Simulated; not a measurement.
# Ag2La2Cs2B6, PBE with spin-orbit coupling: a self-consistent calculation at fixed positions

Program: an electronic-structure code (development build), plane waves with its own PAW datasets. The cell is a known structure type with other elements put in, then strained and with its atoms displaced. It was generated, and needn't be a real material.

## Input

Lengths are in Å, energies in eV and positions fractional. Keys for the starting density, mixing and convergence are left out.

```yaml
crystal:
  lattice:
    - [3.842386, -0.000258, 0.014247]
    - [1.921653, -6.857408, 0.040258]
    - [-0.036928, 0.048056, -9.870181]
  atoms:
    - { symbol: Ag, position: [0.44874, 0.09795, 0.754321] }
    - { symbol: Ag, position: [0.551516, 0.913689, 0.256328] }
    - { symbol: La, position: [0.011359, 0.978058, 0.995689] }
    - { symbol: La, position: [0.029038, 0.997976, 0.513399] }
    - { symbol: Cs, position: [0.745603, 0.513185, 0.765732] }
    - { symbol: Cs, position: [0.233123, 0.472191, 0.246052] }
    - { symbol: B, position: [0.356973, 0.240269, 0.94586] }
    - { symbol: B, position: [0.612507, 0.747175, 0.443779] }
    - { symbol: B, position: [0.623237, 0.757695, 0.051197] }
    - { symbol: B, position: [0.357164, 0.252197, 0.556241] }
    - { symbol: B, position: [0.064532, 0.868404, 0.749958] }
    - { symbol: B, position: [0.912268, 0.121074, 0.261278] }
kpoints:
  mp_grid: { grid: [5, 3, 2], shift: [0.0, 0.5, 0.0] }
magnetization:
  noncollinear: true
  spin_orbit: true
scf:
  occupations: { method: fermi_dirac, width: 0.0418 }
hamiltonian:
  pseudopotentials: { kind: paw_fr }
  xc: pbe
basis:
  ecutwfc: 420
```

## Result

- Free energy: -39965.1644 eV per cell, -3330.4304 eV per atom (its zero depends on the PAW datasets)
- Energy extrapolated to zero smearing: -39965.1289 eV per cell
- Valence electrons: 96
- k-points at the start of the run: 16
- Spin: spinor wavefunctions, with every site's spin moment under 0.01 μB

Electrons near each atom are the smooth valence density's integral over a sphere (radii in Å: Ag 1.40, La 1.40, Cs 1.40, B 1.15). The spheres may overlap, only waves up to 11 Å⁻¹ are summed, and the values aren't ionic charges.

| Atom | Electrons |
|---|---|
| Ag 1 | 18.34 |
| Ag 2 | 18.29 |
| La 3 | 8.49 |
| La 4 | 8.49 |
| Cs 5 | 6.74 |
| Cs 6 | 6.73 |
| B 7 | 2.41 |
| B 8 | 2.36 |
| B 9 | 2.44 |
| B 10 | 2.37 |
| B 11 | 2.42 |
| B 12 | 2.36 |

Long-wave Fourier components of the smooth valence density, as its integral over the cell times exp(-iG·r), in electrons:

| h k l | d, Å | Re | Im |
|---|---|---|---|
| 0 0 1 | 9.870 | 0.63 | 1.13 |
| 0 1 0 | 6.857 | 36.5 | -0.24 |
| 0 1 -1 | 5.657 | -17.1 | 0.49 |
| 0 1 1 | 5.606 | 15.5 | 0.66 |
| 0 0 2 | 4.935 | -26.4 | 2.54 |
| 0 1 -2 | 4.024 | -5.99 | 1.69 |
| 0 1 2 | 3.987 | -6.51 | 2.70 |
| 1 1 0 | 3.700 | -20.1 | 0.20 |
| 1 0 0 | 3.700 | -17.6 | -1.50 |
| 1 1 -1 | 3.476 | 1.51 | -0.25 |
| 1 0 -1 | 3.470 | -3.96 | 0.31 |
| 1 0 1 | 3.459 | 4.30 | 0.87 |
| 1 1 1 | 3.453 | -1.89 | 2.59 |
| 0 2 0 | 3.429 | 21.5 | 1.32 |

This state isn't known to be the ground state.
